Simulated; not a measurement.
# Nb2I4Ag, r2SCAN: a self-consistent calculation at fixed positions

Program: an electronic-structure code (development build), plane waves with its own PAW datasets. The cell is a crystal's, with a point defect. It was generated, and needn't be a real material.

## Input

Lengths are in Å, energies in eV and positions fractional. Keys for the starting density, mixing and convergence are left out.

```yaml
crystal:
  lattice:
    - [6.799237, 3.901123, -0.055959]
    - [-2.226968, 3.832803, 0.002426]
    - [4.468388, 0.012634, 6.812025]
  atoms:
    - { symbol: Nb, position: [0.009616, 0.979158, 0.984055] }
    - { symbol: Nb, position: [0.463566, 0.434675, 0.011706] }
    - { symbol: I, position: [0.013826, 0.680502, 0.261082] }
    - { symbol: I, position: [0.528861, 0.171152, 0.271864] }
    - { symbol: I, position: [0.45465, 0.826888, 0.759478] }
    - { symbol: I, position: [0.980658, 0.35622, 0.756903] }
    - { symbol: Ag, position: [0.817502, 0.242455, 0.386901] }
kpoints:
  mp_grid: { grid: [3, 4, 3], shift: [0.0, 0.5, 0.5] }
magnetization:
  spin_polarized: false
scf:
  occupations: { method: fermi_dirac, width: 0.0714 }
  lower_state_search: "off"
hamiltonian:
  pseudopotentials: { kind: paw }
  xc: r2scan
basis:
  ecutwfc: 500
```

## Result

- Free energy: -46839.9643 eV per cell, -6691.4235 eV per atom (its zero depends on the PAW datasets)
- Energy extrapolated to zero smearing: -46839.8702 eV per cell
- Valence electrons: 113
- k-points at the start of the run: 18
- Spin: not polarised

Electrons near each atom are the smooth valence density's integral over a sphere (radii in Å: Nb 1.40, I 1.40, Ag 1.40). The spheres may overlap, only waves up to 11 Å⁻¹ are summed, and the values aren't ionic charges.

| Atom | Electrons |
|---|---|
| Nb 1 | 11.10 |
| Nb 2 | 10.99 |
| I 3 | 15.20 |
| I 4 | 15.10 |
| I 5 | 15.08 |
| I 6 | 15.10 |
| Ag 7 | 18.18 |

Long-wave Fourier components of the smooth valence density, as its integral over the cell times exp(-iG·r), in electrons:

| h k l | d, Å | Re | Im |
|---|---|---|---|
| 1 0 0 | 6.844 | 8.11 | 11.5 |
| 0 0 1 | 6.841 | 7.58 | -10.9 |
| 1 0 1 | 6.759 | 9.63 | -18.1 |
| 0 1 0 | 4.218 | 0.17 | -16.1 |
| 0 1 -1 | 4.216 | 10.9 | 11.6 |
| 1 0 -1 | 3.967 | -15.6 | -10.8 |
| 2 0 1 | 3.919 | 13.9 | 1.13 |
| 1 0 2 | 3.917 | -13.5 | 7.28 |
| 1 -1 1 | 3.868 | -5.59 | -0.05 |
| 1 1 0 | 3.849 | 12.2 | 0.96 |
| 2 0 0 | 3.422 | 47.2 | 15.7 |
| 0 0 2 | 3.420 | -27.1 | 20.9 |
| 2 0 2 | 3.380 | -37.1 | -0.95 |
| 1 -1 0 | 3.378 | -25.2 | 0.90 |

This state isn't known to be the ground state.
